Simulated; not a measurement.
# OCd, r2SCAN: a self-consistent calculation at fixed positions

Program: an electronic-structure code (development build), plane waves with its own PAW datasets. The system is an isolated atom, molecule or cluster in a periodic box.

## Input

Lengths are in Å, energies in eV and positions fractional. Keys for the starting density, mixing and convergence are left out.

```yaml
crystal:
  lattice:
    - [13.36804, 0.0, 0.0]
    - [0.0, 11.089959, 0.0]
    - [0.0, 0.0, 11.416029]
  atoms:
    - { symbol: O, position: [0.495226, 0.606037, 0.183842] }
    - { symbol: Cd, position: [0.370866, 0.479726, 0.281319] }
kpoints:
  mp_grid: { grid: [1, 1, 1], shift: [0.0, 0.0, 0.0] }
magnetization:
  spin_polarized: false
scf:
  occupations: { method: gaussian, width: 0.0102 }
  lower_state_search: "off"
hamiltonian:
  pseudopotentials: { kind: paw }
  xc: r2scan
basis:
  ecutwfc: 500
```

## Result

- Free energy: -8829.9079 eV per cell, -4414.9540 eV per atom (its zero depends on the PAW datasets)
- Energy extrapolated to zero smearing: -8829.9070 eV per cell
- Valence electrons: 26
- k-points at the start of the run: 1
- Spin: not polarised

Electrons near each atom are the smooth valence density's integral over a sphere (radii in Å: O 0.95, Cd 1.40). The spheres may overlap, only waves up to 11 Å⁻¹ are summed, and the values aren't ionic charges.

| Atom | Electrons |
|---|---|
| O 1 | 5.23 |
| Cd 2 | 18.44 |

Long-wave Fourier components of the smooth valence density, as its integral over the cell times exp(-iG·r), in electrons:

| h k l | d, Å | Re | Im |
|---|---|---|---|
| 1 0 0 | 13.368 | -19.5 | -14.0 |
| 0 0 1 | 11.416 | -1.13 | -24.3 |
| 0 1 0 | 11.090 | -23.7 | 1.52 |
| 1 0 1 | 8.681 | -13.3 | 20.7 |
| 1 0 -1 | 8.681 | 13.3 | -15.7 |
| 1 1 0 | 8.535 | 16.0 | 11.2 |
| 1 -1 0 | 8.535 | 19.0 | 15.6 |
| 0 1 1 | 7.955 | 2.79 | 24.2 |
| 0 1 -1 | 7.955 | 0.39 | -20.3 |
| 1 1 1 | 6.836 | 10.8 | -19.1 |
| 1 1 -1 | 6.836 | -11.0 | 10.7 |
| 1 -1 1 | 6.836 | 13.8 | -18.5 |
| 1 -1 -1 | 6.836 | -15.5 | 17.2 |
| 2 0 0 | 6.684 | 5.08 | 18.3 |

This state isn't known to be the ground state.
